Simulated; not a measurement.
# P4Mo2, a composed functional +U: a self-consistent calculation at fixed positions

Program: an electronic-structure code (development build), plane waves with its own PAW datasets. The cell is a known structure type with other elements put in, at an estimated volume. It was generated, and needn't be a real material.

## Input

Lengths are in Å, energies in eV and positions fractional. Keys for the starting density, mixing and convergence are left out.

```yaml
crystal:
  lattice:
    - [3.193029, 0.0, 0.0]
    - [1.596515, -5.629544, 0.0]
    - [0.0, 0.0, -5.017402]
  atoms:
    - { symbol: P, position: [0.4299, 0.1402, 0.8833] }
    - { symbol: P, position: [0.5701, 0.8598, 0.3833] }
    - { symbol: P, position: [0.298, 0.404, 0.1997] }
    - { symbol: P, position: [0.702, 0.596, 0.6997] }
    - { symbol: Mo, position: [0.09314, 0.81372, 0.0] }
    - { symbol: Mo, position: [0.90686, 0.18628, 0.5] }
kpoints:
  mp_grid: { grid: [6, 3, 4], shift: [0.0, 0.0, 0.5] }
magnetization:
  spin_polarized: false
scf:
  occupations: { method: fermi_dirac, width: 0.0404 }
  lower_state_search: "off"
hamiltonian:
  pseudopotentials: { kind: paw }
  xc: { exchange: { pbe: 0.41, b88: 0.59 }, correlation: lda }
  hubbard:
    projectors: all-electron-ortho-atomic
    sites: [{ species: P, l: p, u_eff: 5.23 }]
basis:
  ecutwfc: 420
```

## Result

- Free energy: -13101.5837 eV per cell, -2183.5973 eV per atom (its zero depends on the PAW datasets)
- Energy extrapolated to zero smearing: -13101.5789 eV per cell
- Valence electrons: 48
- k-points at the start of the run: 20
- Spin: not polarised

Electrons near each atom are the smooth valence density's integral over a sphere (radii in Å: P 1.39, Mo 1.40). The spheres may overlap, only waves up to 11 Å⁻¹ are summed, and the values aren't ionic charges.

| Atom | Electrons |
|---|---|
| P 1 | 5.07 |
| P 2 | 5.07 |
| P 3 | 4.90 |
| P 4 | 4.90 |
| Mo 5 | 12.87 |
| Mo 6 | 12.87 |

Eigenvalues of the Hubbard occupation matrices (for one spin):

- P 1 3p: 0.53 0.59 0.62
- P 2 3p: 0.53 0.59 0.62
- P 3 3p: 0.49 0.61 0.66
- P 4 3p: 0.49 0.61 0.66

Long-wave Fourier components of the smooth valence density, as its integral over the cell times exp(-iG·r), in electrons:

| h k l | d, Å | Re | Im |
|---|---|---|---|
| 0 1 0 | 5.630 | 7.62 | 0.00 |
| 0 1 1 | 3.746 | -0.15 | 13.4 |
| 0 1 -1 | 3.746 | 0.15 | 13.4 |
| 1 0 0 | 3.072 | 8.73 | 0.00 |
| 1 1 0 | 3.072 | 8.74 | 0.00 |
| 0 2 0 | 2.815 | -9.54 | 0.00 |
| 1 0 1 | 2.620 | -1.58 | -8.98 |
| 1 0 -1 | 2.620 | 1.58 | -8.98 |
| 1 1 1 | 2.620 | 1.58 | 8.98 |
| 1 1 -1 | 2.620 | -1.58 | 8.98 |
| 0 0 2 | 2.509 | 10.8 | 0.89 |
| 0 2 1 | 2.455 | 3.34 | 7.65 |
| 0 2 -1 | 2.455 | -3.34 | 7.65 |
| 1 2 0 | 2.432 | -1.12 | 0.00 |

This state isn't known to be the ground state.
